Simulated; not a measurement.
# SrCoF2, a composed functional: a self-consistent calculation at fixed positions

Program: an electronic-structure code (development build), plane waves with its own PAW datasets. The cell is a known structure type with other elements put in, then strained and with its atoms displaced. It was generated, and needn't be a real material.

## Input

Lengths are in Å, energies in eV and positions fractional. Keys for the starting density, mixing and convergence are left out.

```yaml
crystal:
  lattice:
    - [4.179957, 0.022284, 0.016236]
    - [0.022284, 4.161381, 0.038057]
    - [0.014136, 0.033134, 3.611345]
  atoms:
    - { symbol: Sr, position: [0.47582, 0.472487, 0.515647], spin: 0.0 }
    - { symbol: Co, position: [0.005067, 0.894408, 0.995724], spin: 3.0 }
    - { symbol: F, position: [0.515669, 0.985339, 0.007525], spin: 0.0 }
    - { symbol: F, position: [0.949804, 0.479806, 0.064538], spin: 0.0 }
kpoints:
  mp_grid: { grid: [3, 3, 3], shift: [0, 0, 0] }
magnetization:
  spin_polarized: true
scf:
  occupations: { method: fermi_dirac }
hamiltonian:
  pseudopotentials: { kind: paw }
  xc:
    exchange: pbe
    correlation: pbe
    exx: { coeff: 0.43, omega: 0.212 }
basis:
  ecutwfc: 420
```

## Result

The hybrid ran on the mesh above. Its free energy and density were then corrected to a 4×4×5 mesh, by adding the change that a PBE run showed between the two meshes.

- Free energy: -10290.6677 eV per cell, -2572.6669 eV per atom (its zero depends on the PAW datasets)
- Valence electrons: 41
- k-points at the start of the run: 14
- Spin: collinear
- Total spin moment of the cell: about 1.1 μB

Electrons near each atom are the smooth valence density's integral over a sphere (radii in Å: Sr 1.40, Co 1.39, F 0.96). The spheres may overlap, only waves up to 11 Å⁻¹ are summed, and the values aren't ionic charges. The spin moments are the program's own, from other spheres that don't overlap.

| Atom | Electrons | Spin moment, μB |
|---|---|---|
| Sr 1 | 7.97 | -0.05 |
| Co 2 | 16.91 | 1.62 |
| F 3 | 6.78 | -0.02 |
| F 4 | 6.85 | -0.04 |

Long-wave Fourier components of the smooth valence density, as its integral over the cell times exp(-iG·r), in electrons:

| h k l | d, Å | Re | Im |
|---|---|---|---|
| 1 0 0 | 4.180 | 8.07 | 1.12 |
| 0 1 0 | 4.161 | 5.35 | 7.65 |
| 0 0 1 | 3.611 | 19.4 | -1.68 |
| 1 1 0 | 2.965 | 4.14 | 6.62 |
| 1 -1 0 | 2.933 | 3.38 | -8.22 |
| 0 1 1 | 2.752 | 13.6 | 9.71 |
| 1 0 1 | 2.743 | 16.2 | 0.50 |
| 1 0 -1 | 2.722 | 14.6 | 4.01 |
| 0 1 -1 | 2.703 | 14.2 | 6.26 |
| 1 1 1 | 2.312 | -3.81 | 6.06 |
| 1 -1 -1 | 2.285 | -3.43 | -9.32 |
| 1 1 -1 | 2.271 | -1.52 | 1.25 |
| 1 -1 1 | 2.268 | -3.55 | -4.25 |
| 2 0 0 | 2.090 | 20.1 | 1.74 |

This state isn't known to be the ground state.
